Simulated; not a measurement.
# PdHg3, a composed functional: a self-consistent calculation at fixed positions

Program: an electronic-structure code (development build), plane waves with its own PAW datasets. The cell is a known structure type with other elements put in, then strained and with its atoms displaced. It was generated, and needn't be a real material.

## Input

Lengths are in Å, energies in eV and positions fractional. Keys for the starting density, mixing and convergence are left out.

```yaml
crystal:
  lattice:
    - [4.539041, -0.03184, -0.022635]
    - [-0.03184, 4.562329, -0.005224]
    - [-0.022635, -0.005224, 4.576805]
  atoms:
    - { symbol: Pd, position: [0.983348, 0.002065, 0.081759] }
    - { symbol: Hg, position: [0.90076, 0.43056, 0.383247] }
    - { symbol: Hg, position: [0.541277, 0.004701, 0.5132] }
    - { symbol: Hg, position: [0.482819, 0.572369, 0.949467] }
kpoints:
  mp_grid: { grid: [4, 4, 4], shift: [0.0, 0.0, 0.0] }
magnetization:
  spin_polarized: false
scf:
  occupations: { method: fermi_dirac, width: 0.0442 }
  lower_state_search: "off"
hamiltonian:
  pseudopotentials: { kind: paw }
  xc: { exchange: { b88: 0.41, rpw86: 0.59 }, correlation: lyp }
basis:
  ecutwfc: 420
```

## Result

- Free energy: -48594.2142 eV per cell, -12148.5536 eV per atom (its zero depends on the PAW datasets)
- Energy extrapolated to zero smearing: -48594.2085 eV per cell
- Valence electrons: 78
- k-points at the start of the run: 36
- Spin: not polarised

Electrons near each atom are the smooth valence density's integral over a sphere (radii in Å: Pd 1.40, Hg 1.40). The spheres may overlap, only waves up to 11 Å⁻¹ are summed, and the values aren't ionic charges.

| Atom | Electrons |
|---|---|
| Pd 1 | 17.24 |
| Hg 2 | 18.75 |
| Hg 3 | 18.62 |
| Hg 4 | 18.56 |

Long-wave Fourier components of the smooth valence density, as its integral over the cell times exp(-iG·r), in electrons:

| h k l | d, Å | Re | Im |
|---|---|---|---|
| 0 0 1 | 4.577 | 0.21 | -11.7 |
| 0 1 0 | 4.562 | 1.88 | -0.40 |
| 1 0 0 | 4.538 | -3.72 | 13.2 |
| 1 -1 0 | 3.240 | -2.44 | 9.09 |
| 1 0 -1 | 3.239 | -3.04 | 9.11 |
| 0 1 -1 | 3.235 | 0.75 | 10.6 |
| 0 1 1 | 3.227 | -10.4 | 9.21 |
| 1 0 1 | 3.207 | 8.87 | -27.6 |
| 1 1 0 | 3.195 | 5.56 | -11.0 |
| 1 -1 -1 | 2.651 | 39.8 | 1.51 |
| 1 -1 1 | 2.638 | 33.9 | 9.94 |
| 1 1 -1 | 2.631 | 38.5 | 0.39 |
| 1 1 1 | 2.609 | 28.1 | 2.12 |
| 0 0 2 | 2.288 | 22.4 | 5.71 |

This state isn't known to be the ground state.
